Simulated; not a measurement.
# As2B3, PBEsol with spin-orbit coupling: a self-consistent calculation at fixed positions

Program: an electronic-structure code (development build), plane waves with its own PAW datasets. The cell is a crystal's, with a point defect. It was generated, and needn't be a real material.

## Input

Lengths are in Å, energies in eV and positions fractional. Keys for the starting density, mixing and convergence are left out.

```yaml
crystal:
  lattice:
    - [4.840315, 2.828472, -0.010711]
    - [-1.605048, 2.81394, -0.006201]
    - [-0.002402, -0.009016, 3.380854]
  atoms:
    - { symbol: As, position: [0.998318, 0.963561, 0.992956] }
    - { symbol: As, position: [0.493481, 0.486382, 0.972685] }
    - { symbol: B, position: [0.149261, 0.502126, 0.478114] }
    - { symbol: B, position: [0.338792, 0.939997, 0.490706] }
    - { symbol: B, position: [0.851553, 0.518177, 0.525713] }
kpoints:
  mp_grid: { grid: [3, 6, 5], shift: [0.5, 0.5, 0.0] }
magnetization:
  noncollinear: true
  spin_orbit: true
scf:
  occupations: { method: fermi_dirac }
hamiltonian:
  pseudopotentials: { kind: paw_fr }
  xc: pbesol
basis:
  ecutwfc: 420
```

## Result

- Free energy: -10078.7084 eV per cell, -2015.7417 eV per atom (its zero depends on the PAW datasets)
- Energy extrapolated to zero smearing: -10078.6700 eV per cell
- Valence electrons: 39
- k-points at the start of the run: 45
- Spin: spinor wavefunctions, with every site's spin moment under 0.01 μB

Electrons near each atom are the smooth valence density's integral over a sphere (radii in Å: As 1.40, B 1.15). The spheres may overlap, only waves up to 11 Å⁻¹ are summed, and the values aren't ionic charges.

| Atom | Electrons |
|---|---|
| As 1 | 14.08 |
| As 2 | 13.89 |
| B 3 | 3.04 |
| B 4 | 2.70 |
| B 5 | 2.70 |

Long-wave Fourier components of the smooth valence density, as its integral over the cell times exp(-iG·r), in electrons:

| h k l | d, Å | Re | Im |
|---|---|---|---|
| 1 0 0 | 5.606 | 1.57 | -2.38 |
| 0 0 1 | 3.381 | 16.5 | 2.25 |
| 0 1 0 | 3.239 | -1.81 | 2.25 |
| 1 0 -1 | 2.900 | -0.38 | 1.98 |
| 1 0 1 | 2.890 | -1.00 | -0.36 |
| 1 1 0 | 2.817 | 17.1 | 2.44 |
| 2 0 0 | 2.803 | 17.9 | 1.99 |
| 1 -1 0 | 2.792 | 16.5 | -3.25 |
| 0 1 -1 | 2.344 | 0.80 | 1.86 |
| 0 1 1 | 2.334 | 0.86 | -0.36 |
| 1 1 -1 | 2.170 | 16.1 | 1.63 |
| 2 0 -1 | 2.162 | 16.1 | -1.31 |
| 1 1 1 | 2.159 | 15.7 | 4.81 |
| 1 -1 1 | 2.154 | 16.5 | -0.02 |

This state isn't known to be the ground state.
